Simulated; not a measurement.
# Au3Sn4Sr4, PBE: a self-consistent calculation at fixed positions

Program: an electronic-structure code (development build), plane waves with its own PAW datasets. The cell is a crystal's, with a point defect. It was generated, and needn't be a real material.

## Input

Lengths are in Å, energies in eV and positions fractional. Keys for the starting density, mixing and convergence are left out.

```yaml
crystal:
  lattice:
    - [7.574241, 0.028713, 0.051125]
    - [0.017688, 4.660401, -0.033736]
    - [0.053499, -0.057307, 7.970032]
  atoms:
    - { symbol: Au, position: [0.255412, 0.262241, 0.377997] }
    - { symbol: Au, position: [0.163321, 0.686936, 0.859635] }
    - { symbol: Au, position: [0.705807, 0.739804, 0.625428] }
    - { symbol: Sn, position: [0.188735, 0.281235, 0.062113] }
    - { symbol: Sn, position: [0.313944, 0.764544, 0.53165] }
    - { symbol: Sn, position: [0.708278, 0.237221, 0.422619] }
    - { symbol: Sn, position: [0.827713, 0.78949, 0.916205] }
    - { symbol: Sr, position: [0.018903, 0.262417, 0.702308] }
    - { symbol: Sr, position: [0.46679, 0.791949, 0.187434] }
    - { symbol: Sr, position: [0.489134, 0.241258, 0.824152] }
    - { symbol: Sr, position: [0.976558, 0.747886, 0.30691] }
kpoints:
  mp_grid: { grid: [3, 4, 3], shift: [0.5, 0.0, 0.5] }
magnetization:
  spin_polarized: false
scf:
  occupations: { method: fermi_dirac, width: 0.0777 }
  lower_state_search: "off"
hamiltonian:
  pseudopotentials: { kind: paw }
  xc: pbe
basis:
  ecutwfc: 420
```

## Result

- Free energy: -77725.0668 eV per cell, -7065.9152 eV per atom (its zero depends on the PAW datasets)
- Energy extrapolated to zero smearing: -77725.0056 eV per cell
- Valence electrons: 153
- k-points at the start of the run: 19
- Spin: not polarised

Electrons near each atom are the smooth valence density's integral over a sphere (radii in Å: Au 1.40, Sn 1.40, Sr 1.40). The spheres may overlap, only waves up to 11 Å⁻¹ are summed, and the values aren't ionic charges.

| Atom | Electrons |
|---|---|
| Au 1 | 18.05 |
| Au 2 | 18.13 |
| Au 3 | 17.97 |
| Sn 4 | 12.56 |
| Sn 5 | 12.43 |
| Sn 6 | 12.28 |
| Sn 7 | 12.46 |
| Sr 8 | 8.29 |
| Sr 9 | 8.14 |
| Sr 10 | 8.12 |
| Sr 11 | 8.14 |

Long-wave Fourier components of the smooth valence density, as its integral over the cell times exp(-iG·r), in electrons:

| h k l | d, Å | Re | Im |
|---|---|---|---|
| 0 0 1 | 7.969 | -13.3 | 11.9 |
| 1 0 0 | 7.574 | 6.26 | -17.7 |
| 1 0 1 | 5.527 | 1.14 | -4.05 |
| 1 0 -1 | 5.453 | 26.4 | -15.3 |
| 0 1 0 | 4.660 | -4.16 | 13.8 |
| 0 1 -1 | 4.048 | 20.7 | 10.1 |
| 0 1 1 | 3.998 | -25.5 | 2.15 |
| 0 0 2 | 3.984 | 6.92 | 21.2 |
| 1 1 0 | 3.983 | -21.5 | 11.7 |
| 1 -1 0 | 3.955 | 11.2 | 5.38 |
| 2 0 0 | 3.787 | -37.4 | -11.7 |
| 1 -1 1 | 3.571 | 4.10 | -6.62 |
| 1 1 -1 | 3.570 | -1.36 | 11.1 |
| 1 1 1 | 3.555 | -11.9 | 17.7 |

This state isn't known to be the ground state.
